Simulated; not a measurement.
# Sm3Pt3Mg3, r2SCAN: a self-consistent calculation at fixed positions

Program: an electronic-structure code (development build), plane waves with its own PAW datasets. The cell is strained, with displaced atoms. It was generated, and needn't be a real material.

## Input

Lengths are in Å, energies in eV and positions fractional. Keys for the starting density, mixing and convergence are left out.

```yaml
crystal:
  lattice:
    - [3.58739, 6.31228, 0.030714]
    - [-3.671281, 6.360714, -0.01632]
    - [0.02591, 0.004578, 4.025084]
  atoms:
    - { symbol: Sm, position: [0.417987, 0.572839, 0.989364] }
    - { symbol: Sm, position: [0.595361, 0.989207, 0.041018] }
    - { symbol: Sm, position: [0.006181, 0.43231, 0.007782] }
    - { symbol: Pt, position: [0.996826, 0.003819, 0.006772] }
    - { symbol: Mg, position: [0.764603, 0.269845, 0.51214] }
    - { symbol: Mg, position: [0.266635, 0.977566, 0.476824] }
    - { symbol: Mg, position: [0.001185, 0.77592, 0.510934] }
    - { symbol: Pt, position: [0.310324, 0.357437, 0.450457] }
    - { symbol: Pt, position: [0.677002, 0.67261, 0.547396] }
kpoints:
  mp_grid: { grid: [3, 3, 5], shift: [0.5, 0.5, 0.5] }
magnetization:
  spin_polarized: false
scf:
  occupations: { method: fermi_dirac, width: 0.0285 }
  lower_state_search: standard
hamiltonian:
  pseudopotentials: { kind: paw }
  xc: r2scan
basis:
  ecutwfc: 500
```

## Result

- Free energy: -68156.3660 eV per cell, -7572.9296 eV per atom (its zero depends on the PAW datasets)
- Energy extrapolated to zero smearing: -68156.3491 eV per cell
- Valence electrons: 132
- k-points at the start of the run: 23
- Spin: not polarised

Electrons near each atom are the smooth valence density's integral over a sphere (radii in Å: Sm 1.40, Pt 1.40, Mg 1.40). The spheres may overlap, only waves up to 11 Å⁻¹ are summed, and the values aren't ionic charges.

| Atom | Electrons |
|---|---|
| Sm 1 | 13.82 |
| Sm 2 | 13.81 |
| Sm 3 | 13.86 |
| Pt 4 | 17.14 |
| Mg 5 | 9.15 |
| Mg 6 | 9.15 |
| Mg 7 | 9.28 |
| Pt 8 | 17.18 |
| Pt 9 | 17.20 |

Long-wave Fourier components of the smooth valence density, as its integral over the cell times exp(-iG·r), in electrons:

| h k l | d, Å | Re | Im |
|---|---|---|---|
| 1 1 0 | 6.336 | -1.27 | 1.36 |
| 0 1 0 | 6.334 | -3.16 | 3.84 |
| 1 0 0 | 6.262 | 2.53 | 0.19 |
| 0 0 1 | 4.025 | -3.68 | -3.38 |
| 1 2 0 | 3.672 | 18.0 | -0.45 |
| 2 1 0 | 3.630 | 20.1 | -2.95 |
| 1 -1 0 | 3.629 | 17.8 | 7.92 |
| 0 1 -1 | 3.413 | 15.3 | 1.89 |
| 1 0 1 | 3.405 | 1.07 | 1.69 |
| 1 1 1 | 3.401 | 14.2 | 5.67 |
| 1 1 -1 | 3.394 | 2.71 | -0.45 |
| 0 1 1 | 3.382 | 2.81 | -5.15 |
| 1 0 -1 | 3.367 | 14.2 | -0.24 |
| 2 2 0 | 3.168 | 14.6 | -0.74 |

This state isn't known to be the ground state.
